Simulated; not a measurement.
# Eu2O2I2, PBE: a self-consistent calculation at fixed positions

Program: an electronic-structure code (development build), plane waves with its own PAW datasets. The cell matches entry 1534199 of the Crystallography Open Database, at 1.015 times its volume per atom.

## Input

Lengths are in Å, energies in eV and positions fractional. Keys for the starting density, mixing and convergence are left out.

```yaml
crystal:
  lattice:
    - [4.012453, 0.0, 0.0]
    - [0.0, 4.012453, 0.0]
    - [0.0, 0.0, 9.230752]
  atoms:
    - { symbol: Eu, position: [0.0, 0.5, 0.12] }
    - { symbol: Eu, position: [0.5, 0.0, 0.88] }
    - { symbol: O, position: [0.0, 0.0, 0.0] }
    - { symbol: O, position: [0.5, 0.5, 0.0] }
    - { symbol: I, position: [0.0, 0.5, 0.675] }
    - { symbol: I, position: [0.5, 0.0, 0.325] }
kpoints:
  mp_grid: { grid: [5, 5, 2], shift: [0.0, 0.0, 0.0] }
magnetization:
  spin_polarized: false
scf:
  occupations: { method: fermi_dirac }
  lower_state_search: "off"
hamiltonian:
  pseudopotentials: { kind: paw }
  xc: pbe
basis:
  ecutwfc: 420
```

## Result

- Free energy: -33690.6379 eV per cell, -5615.1063 eV per atom (its zero depends on the PAW datasets)
- Energy extrapolated to zero smearing: -33689.8743 eV per cell
- Valence electrons: 80
- k-points at the start of the run: 12
- Spin: not polarised

Electrons near each atom are the smooth valence density's integral over a sphere (radii in Å: Eu 1.40, O 0.95, I 1.40). The spheres may overlap, only waves up to 11 Å⁻¹ are summed, and the values aren't ionic charges.

| Atom | Electrons |
|---|---|
| Eu 1 | 14.82 |
| Eu 2 | 14.82 |
| O 3 | 5.69 |
| O 4 | 5.69 |
| I 5 | 15.11 |
| I 6 | 15.11 |

Long-wave Fourier components of the smooth valence density, as its integral over the cell times exp(-iG·r), in electrons:

| h k l | d, Å | Re | Im |
|---|---|---|---|
| 0 0 1 | 9.231 | 20.1 | 0.00 |
| 0 0 2 | 4.615 | -3.24 | 0.00 |
| 0 1 1 | 3.680 | 0.00 | -5.78 |
| 0 1 -1 | 3.680 | 0.00 | 5.78 |
| 1 0 1 | 3.680 | 0.00 | 5.78 |
| 1 0 -1 | 3.680 | 0.00 | -5.78 |
| 0 0 3 | 3.077 | 17.0 | 0.00 |
| 0 1 2 | 3.028 | 0.00 | 35.8 |
| 0 1 -2 | 3.028 | 0.00 | -35.8 |
| 1 0 2 | 3.028 | 0.00 | -35.8 |
| 1 0 -2 | 3.028 | 0.00 | 35.8 |
| 1 1 0 | 2.837 | -28.7 | 0.00 |
| 1 -1 0 | 2.837 | -28.7 | 0.00 |
| 1 1 1 | 2.712 | 4.06 | 0.00 |

This state isn't known to be the ground state.
